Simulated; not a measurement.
# SnNbRh, a composed functional: a self-consistent calculation at fixed positions

Program: an electronic-structure code (development build), plane waves with its own PAW datasets. The cell is strained, with displaced atoms. It was generated, and needn't be a real material.

## Input

Lengths are in Å, energies in eV and positions fractional. Keys for the starting density, mixing and convergence are left out.

```yaml
crystal:
  lattice:
    - [0.007607, 3.003092, 2.965678]
    - [2.966041, 0.014322, 2.958963]
    - [2.990153, 3.020489, -0.00979]
  atoms:
    - { symbol: Sn, position: [0.200848, 0.309926, 0.245931] }
    - { symbol: Nb, position: [0.998152, 0.980665, 0.970162] }
    - { symbol: Rh, position: [0.455859, 0.539865, 0.561485] }
kpoints:
  mp_grid: { grid: [5, 5, 5], shift: [0.5, 0.0, 0.0] }
magnetization:
  spin_polarized: false
scf:
  occupations: { method: fermi_dirac }
  lower_state_search: "off"
hamiltonian:
  pseudopotentials: { kind: paw }
  xc: { exchange: { slater: 0.4, pbe: 0.6 }, correlation: pbe }
basis:
  ecutwfc: 420
```

## Result

- Free energy: -16764.4541 eV per cell, -5588.1514 eV per atom (its zero depends on the PAW datasets)
- Energy extrapolated to zero smearing: -16764.4229 eV per cell
- Valence electrons: 44
- k-points at the start of the run: 63
- Spin: not polarised

Electrons near each atom are the smooth valence density's integral over a sphere (radii in Å: Sn 1.40, Nb 1.40, Rh 1.40). The spheres may overlap, only waves up to 11 Å⁻¹ are summed, and the values aren't ionic charges.

| Atom | Electrons |
|---|---|
| Sn 1 | 13.22 |
| Nb 2 | 11.68 |
| Rh 3 | 16.62 |

Long-wave Fourier components of the smooth valence density, as the integral over the cell of the density times exp(-iG·r), in electrons:

| h k l | d, Å | Re | Im |
|---|---|---|---|
| 0 0 1 | 3.463 | -3.15 | -3.08 |
| 1 1 1 | 3.448 | -3.34 | 15.8 |
| 1 0 0 | 3.436 | -0.88 | -11.8 |
| 0 1 0 | 3.426 | -7.17 | -4.47 |
| 1 0 1 | 3.005 | 9.53 | -2.55 |
| 0 1 1 | 2.974 | 7.25 | -1.46 |
| 1 1 0 | 2.967 | 9.11 | 1.75 |
| 1 1 2 | 2.125 | 14.6 | -3.00 |
| 0 1 -1 | 2.112 | 16.2 | -1.47 |
| 2 1 1 | 2.110 | 16.5 | 2.25 |
| 1 0 -1 | 2.106 | 15.0 | 5.26 |
| 1 -1 0 | 2.103 | 14.5 | 6.67 |
| 1 2 1 | 2.095 | 14.5 | -4.61 |
| 1 0 2 | 1.815 | -3.70 | 7.98 |

This state isn't known to be the ground state.
